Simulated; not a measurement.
# Ca2Si2Ni3, r2SCAN: a self-consistent calculation at fixed positions

Program: an electronic-structure code (development build), plane waves with its own PAW datasets. The cell is a crystal's, with a point defect. It was generated, and needn't be a real material.

## Input

Lengths are in Å, energies in eV and positions fractional. Keys for the starting density, mixing and convergence are left out.

```yaml
crystal:
  lattice:
    - [1.972271, 3.426468, -0.016354]
    - [-1.964596, 3.422037, -0.014305]
    - [-0.005058, -0.043708, 9.70819]
  atoms:
    - { symbol: Ca, position: [0.392062, 0.315198, 0.243201] }
    - { symbol: Ca, position: [0.653738, 0.649366, 0.734318] }
    - { symbol: Si, position: [0.002595, 0.007403, 0.011663] }
    - { symbol: Si, position: [0.995257, 0.985048, 0.486812] }
    - { symbol: Ni, position: [0.279366, 0.337533, 0.955165] }
    - { symbol: Ni, position: [0.66948, 0.664956, 0.467032] }
    - { symbol: Ni, position: [0.687145, 0.602149, 0.024431] }
kpoints:
  mp_grid: { grid: [5, 5, 2], shift: [0.5, 0.0, 0.0] }
magnetization:
  spin_polarized: false
scf:
  occupations: { method: fermi_dirac }
  lower_state_search: "off"
hamiltonian:
  pseudopotentials: { kind: paw }
  xc: r2scan
basis:
  ecutwfc: 500
```

## Result

- Free energy: -22459.6103 eV per cell, -3208.5158 eV per atom (its zero depends on the PAW datasets)
- Energy extrapolated to zero smearing: -22459.5384 eV per cell
- Valence electrons: 82
- k-points at the start of the run: 26
- Spin: not polarised

Electrons near each atom are the smooth valence density's integral over a sphere (radii in Å: Ca 1.40, Si 1.40, Ni 1.38). The spheres may overlap, only waves up to 11 Å⁻¹ are summed, and the values aren't ionic charges.

| Atom | Electrons |
|---|---|
| Ca 1 | 8.44 |
| Ca 2 | 8.45 |
| Si 3 | 4.05 |
| Si 4 | 3.40 |
| Ni 5 | 18.17 |
| Ni 6 | 17.85 |
| Ni 7 | 18.32 |

Long-wave Fourier components of the smooth valence density, as its integral over the cell times exp(-iG·r), in electrons:

| h k l | d, Å | Re | Im |
|---|---|---|---|
| 0 0 1 | 9.708 | 16.4 | -2.02 |
| 0 0 2 | 4.854 | 33.7 | 8.13 |
| 1 1 0 | 3.424 | -22.3 | -16.7 |
| 1 0 0 | 3.416 | -20.6 | 13.0 |
| 0 1 0 | 3.410 | -29.7 | 8.10 |
| 1 1 -1 | 3.238 | -10.5 | 9.47 |
| 0 0 3 | 3.236 | 11.5 | -4.24 |
| 1 0 -1 | 3.228 | -0.80 | -15.8 |
| 0 1 -1 | 3.221 | -7.93 | -15.9 |
| 1 1 1 | 3.220 | -2.23 | 6.46 |
| 1 0 1 | 3.217 | -1.15 | -10.6 |
| 0 1 1 | 3.213 | -14.1 | -16.2 |
| 1 1 -2 | 2.810 | -8.11 | -8.78 |
| 1 0 -2 | 2.801 | -10.5 | 11.6 |

This state isn't known to be the ground state.
